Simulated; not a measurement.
# Ba2Ti2O6, r2SCAN: a self-consistent calculation at fixed positions

Program: an electronic-structure code (development build), plane waves with its own PAW datasets. The cell matches entry 9014774 of the Crystallography Open Database, at 1.015 times its volume per atom.

## Input

Lengths are in Å, energies in eV and positions fractional. Keys for the starting density, mixing and convergence are left out.

```yaml
crystal:
  lattice:
    - [-4.00949713, -2.84835078, 2.85488254]
    - [0.0, 0.0, 5.70976508]
    - [-4.00949713, 2.84835078, 2.85488254]
  atoms:
    - { symbol: Ba, position: [0.0, 0.0, 0.0] }
    - { symbol: Ba, position: [0.5, 0.5, 0.5] }
    - { symbol: Ti, position: [0.25, 0.26, 0.25] }
    - { symbol: Ti, position: [0.75, 0.76, 0.75] }
    - { symbol: O, position: [0.0, 0.49, 0.0] }
    - { symbol: O, position: [0.5, 0.99, 0.5] }
    - { symbol: O, position: [0.497, 0.487, 0.003] }
    - { symbol: O, position: [0.997, 0.987, 0.503] }
    - { symbol: O, position: [0.003, 0.487, 0.497] }
    - { symbol: O, position: [0.503, 0.987, 0.997] }
kpoints:
  mp_grid: { grid: [4, 4, 4], shift: [0.0, 0.0, 0.0] }
magnetization:
  spin_polarized: false
scf:
  occupations: { method: tetrahedron }
hamiltonian:
  pseudopotentials: { kind: paw }
  xc: r2scan
basis:
  ecutwfc: 500
```

## Result

- Free energy: -20367.6208 eV per cell, -2036.7621 eV per atom (its zero depends on the PAW datasets)
- Valence electrons: 80
- k-points at the start of the run: 18
- Spin: not polarised

Electrons near each atom are the smooth valence density's integral over a sphere (radii in Å: Ba 1.40, Ti 1.40, O 0.95). The spheres may overlap, only waves up to 11 Å⁻¹ are summed, and the values aren't ionic charges.

| Atom | Electrons |
|---|---|
| Ba 1 | 7.43 |
| Ba 2 | 7.43 |
| Ti 3 | 11.64 |
| Ti 4 | 11.64 |
| O 5 | 5.73 |
| O 6 | 5.73 |
| O 7 | 5.74 |
| O 8 | 5.74 |
| O 9 | 5.74 |
| O 10 | 5.74 |

Long-wave Fourier components of the smooth valence density, as its integral over the cell times exp(-iG·r), in electrons:

| h k l | d, Å | Re | Im |
|---|---|---|---|
| 0 1 1 | 4.033 | -17.0 | 0.86 |
| 1 1 0 | 4.033 | -17.0 | 0.86 |
| 1 0 1 | 4.010 | -17.0 | 0.00 |
| 1 2 1 | 2.855 | 11.2 | -3.56 |
| 1 0 -1 | 2.848 | 11.1 | 0.00 |
| 0 1 -1 | 2.843 | 11.0 | -1.78 |
| 1 1 2 | 2.843 | 11.0 | -1.78 |
| 1 -1 0 | 2.843 | 11.0 | 1.78 |
| 2 1 1 | 2.843 | 11.0 | -1.78 |
| 0 2 0 | 2.326 | 14.2 | 4.81 |
| 2 2 2 | 2.326 | 14.2 | 4.81 |
| 0 0 2 | 2.322 | 14.3 | 0.00 |
| 2 0 0 | 2.322 | 14.3 | 0.00 |
| 0 2 2 | 2.016 | 29.8 | 1.63 |

This state isn't known to be the ground state.
